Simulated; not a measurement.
# Nd2Mn2P2O2, PBE: a self-consistent calculation at fixed positions

Program: an electronic-structure code (development build), plane waves with its own PAW datasets. The cell is a known structure type with other elements put in, at an estimated volume. It was generated, and needn't be a real material.

## Input

Lengths are in Å, energies in eV and positions fractional. Keys for the starting density, mixing and convergence are left out.

```yaml
crystal:
  lattice:
    - [4.00006642, 0.0, 0.0]
    - [0.0, 4.00006642, 0.0]
    - [0.0, 0.0, 8.68138811]
  atoms:
    - { symbol: Nd, position: [0.25, 0.25, 0.66362], spin: 3.0 }
    - { symbol: Nd, position: [0.75, 0.75, 0.33638], spin: 3.0 }
    - { symbol: Mn, position: [0.75, 0.25, 0.0], spin: 4.5 }
    - { symbol: Mn, position: [0.25, 0.75, 0.0], spin: 4.5 }
    - { symbol: P, position: [0.25, 0.25, 0.1784], spin: 0.0 }
    - { symbol: P, position: [0.75, 0.75, 0.8216], spin: 0.0 }
    - { symbol: O, position: [0.75, 0.25, 0.5], spin: 0.0 }
    - { symbol: O, position: [0.25, 0.75, 0.5], spin: 0.0 }
kpoints:
  mp_grid: { grid: [5, 5, 2], shift: [0.5, 0.5, 0.5] }
magnetization:
  spin_polarized: true
scf:
  occupations: { method: fermi_dirac }
hamiltonian:
  pseudopotentials: { kind: paw }
  xc: pbe
basis:
  ecutwfc: 420
```

## Result

- Free energy: -25114.5334 eV per cell, -3139.3167 eV per atom (its zero depends on the PAW datasets)
- Energy extrapolated to zero smearing: -25114.4587 eV per cell
- Valence electrons: 80
- k-points at the start of the run: 25 (the crystal's symmetry wasn't imposed)
- Spin: collinear
- Total spin moment of the cell: about 6.0 μB

Electrons near each atom are the smooth valence density's integral over a sphere (radii in Å: Nd 1.40, Mn 1.40, P 1.39, O 0.95). The spheres may overlap, only waves up to 11 Å⁻¹ are summed, and the values aren't ionic charges. The spin moments are the program's own, from other spheres that don't overlap.

| Atom | Electrons | Spin moment, μB |
|---|---|---|
| Nd 1 | 11.47 | 2.91 |
| Nd 2 | 11.47 | 2.91 |
| Mn 3 | 14.30 | 3.39 |
| Mn 4 | 14.31 | -3.38 |
| P 5 | 4.59 | -0.02 |
| P 6 | 4.59 | -0.02 |
| O 7 | 5.60 | -0.12 |
| O 8 | 5.60 | -0.07 |

Long-wave Fourier components of the smooth valence density, as its integral over the cell times exp(-iG·r), in electrons:

| h k l | d, Å | Re | Im |
|---|---|---|---|
| 0 0 1 | 8.681 | 7.63 | 0.00 |
| 0 0 2 | 4.341 | 22.8 | 0.00 |
| 0 1 1 | 3.633 | 9.22 | 0.01 |
| 0 1 -1 | 3.633 | -9.22 | 0.01 |
| 1 0 1 | 3.633 | 9.22 | -0.01 |
| 1 0 -1 | 3.633 | -9.22 | -0.01 |
| 0 1 2 | 2.942 | -14.0 | 0.01 |
| 0 1 -2 | 2.942 | 14.0 | 0.01 |
| 1 0 2 | 2.942 | -14.0 | -0.01 |
| 1 0 -2 | 2.942 | 14.0 | -0.01 |
| 0 0 3 | 2.894 | 20.7 | 0.00 |
| 1 1 0 | 2.829 | 13.3 | 0.00 |
| 1 -1 0 | 2.829 | -13.3 | 0.00 |
| 1 1 1 | 2.689 | 15.5 | 0.00 |

This state isn't known to be the ground state. An open f shell has many self-consistent states, and a run often ends in a higher one.
